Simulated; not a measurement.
# PbTiO3, a composed functional: a self-consistent calculation at fixed positions

Program: an electronic-structure code (development build), plane waves with its own PAW datasets. The cell matches entry 2107526 of the Crystallography Open Database, at 0.972 times its volume per atom.

## Input

Lengths are in Å, energies in eV and positions fractional. Keys for the starting density, mixing and convergence are left out.

```yaml
crystal:
  lattice:
    - [3.906588, 0.0, 0.0]
    - [0.0, 3.906588, 0.0]
    - [0.0, 0.0, 4.002283]
  atoms:
    - { symbol: Pb, position: [0.0, 0.0, 0.0] }
    - { symbol: Ti, position: [0.5, 0.5, 0.525], spin: 1.0 }
    - { symbol: O, position: [0.5, 0.5, 0.072] }
    - { symbol: O, position: [0.5, 0.0, 0.572] }
    - { symbol: O, position: [0.0, 0.5, 0.572] }
kpoints:
  mp_grid: { grid: [3, 3, 3], shift: [0, 0, 0] }
magnetization:
  spin_polarized: true
scf:
  occupations: { method: fermi_dirac }
hamiltonian:
  pseudopotentials: { kind: paw }
  xc: { exchange: pbe, correlation: pbe, exx: { coeff: 0.239 } }
basis:
  ecutwfc: 420
```

## Result

The hybrid ran on the mesh above. Its free energy and density were then corrected to a 5×5×5 mesh, by adding the change that a PBE run showed between the two meshes.

- Free energy: -16112.3181 eV per cell, -3222.4636 eV per atom (its zero depends on the PAW datasets)
- Valence electrons: 44
- k-points at the start of the run: 6
- Spin: collinear, with every site's spin moment under 0.01 μB

Electrons near each atom are the smooth valence density's integral over a sphere (radii in Å: Pb 1.40, Ti 1.40, O 0.95). The spheres may overlap, only waves up to 11 Å⁻¹ are summed, and the values aren't ionic charges.

| Atom | Electrons |
|---|---|
| Pb 1 | 11.79 |
| Ti 2 | 11.98 |
| O 3 | 5.75 |
| O 4 | 5.76 |
| O 5 | 5.76 |

Long-wave Fourier components of the smooth valence density, as its integral over the cell times exp(-iG·r), in electrons:

| h k l | d, Å | Re | Im |
|---|---|---|---|
| 0 0 1 | 4.002 | -3.71 | 3.55 |
| 0 1 0 | 3.907 | -4.31 | 0.00 |
| 1 0 0 | 3.907 | -4.31 | 0.00 |
| 0 1 1 | 2.796 | 9.66 | 0.84 |
| 0 1 -1 | 2.796 | 9.66 | -0.84 |
| 1 0 1 | 2.796 | 9.66 | 0.84 |
| 1 0 -1 | 2.796 | 9.66 | -0.84 |
| 1 1 0 | 2.762 | 9.16 | 0.00 |
| 1 -1 0 | 2.762 | 9.16 | 0.00 |
| 1 1 1 | 2.273 | 9.54 | -3.89 |
| 1 1 -1 | 2.273 | 9.54 | 3.89 |
| 1 -1 1 | 2.273 | 9.54 | -3.89 |
| 1 -1 -1 | 2.273 | 9.54 | 3.89 |
| 0 0 2 | 2.001 | 14.4 | -8.71 |

This state isn't known to be the ground state.
